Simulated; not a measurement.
# ScI2, a composed functional: a self-consistent calculation at fixed positions

Program: an electronic-structure code (development build), plane waves with its own PAW datasets. The cell is a known structure type with other elements put in, then strained and with its atoms displaced. It was generated, and needn't be a real material.

## Input

Lengths are in Å, energies in eV and positions fractional. Keys for the starting density, mixing and convergence are left out.

```yaml
crystal:
  lattice:
    - [4.572104, -0.022504, -0.049833]
    - [-2.305541, 3.580448, 0.177444]
    - [-0.08075, 0.285394, 6.989661]
  atoms:
    - { symbol: Sc, position: [0.995147, 0.939438, 0.034497] }
    - { symbol: I, position: [0.401533, 0.690631, 0.292792] }
    - { symbol: I, position: [0.676733, 0.373323, 0.753131] }
kpoints:
  mp_grid: { grid: [3, 3, 2], shift: [0, 0, 0] }
magnetization:
  spin_polarized: false
scf:
  occupations: { method: fermi_dirac }
hamiltonian:
  pseudopotentials: { kind: paw }
  xc: { preset: r2scan0, exx: 0.148 }
basis:
  ecutwfc: 500
```

## Result

The hybrid ran on the mesh above. Its free energy and density were then corrected to a 5×5×3 mesh, by adding the change that an r2SCAN run showed between the two meshes.

- Free energy: -17199.5063 eV per cell, -5733.1688 eV per atom (its zero depends on the PAW datasets)
- Valence electrons: 45
- k-points at the start of the run: 10
- Spin: not polarised

Electrons near each atom are the smooth valence density's integral over a sphere (radii in Å: Sc 1.40, I 1.40). The spheres may overlap, only waves up to 11 Å⁻¹ are summed, and the values aren't ionic charges.

| Atom | Electrons |
|---|---|
| Sc 1 | 9.25 |
| I 2 | 15.12 |
| I 3 | 15.10 |

Long-wave Fourier components of the smooth valence density, as its integral over the cell times exp(-iG·r), in electrons:

| h k l | d, Å | Re | Im |
|---|---|---|---|
| 0 0 1 | 6.970 | 5.55 | -1.48 |
| 1 -1 0 | 3.862 | 0.02 | -2.26 |
| 1 0 0 | 3.831 | -7.87 | 4.08 |
| 0 1 0 | 3.560 | -5.72 | 5.15 |
| 0 0 2 | 3.485 | -14.8 | 3.33 |
| 1 -1 -1 | 3.473 | -13.8 | -3.02 |
| 1 0 1 | 3.396 | -7.27 | 4.52 |
| 1 0 -1 | 3.320 | 24.7 | -0.18 |
| 1 -1 1 | 3.291 | 26.8 | -7.69 |
| 0 1 1 | 3.283 | 24.9 | -5.50 |
| 0 1 -1 | 3.068 | -10.5 | 4.58 |
| 1 -1 -2 | 2.673 | 14.6 | 2.67 |
| 1 0 2 | 2.613 | 17.5 | -9.51 |
| 0 1 2 | 2.601 | 10.4 | -2.96 |

This state isn't known to be the ground state.
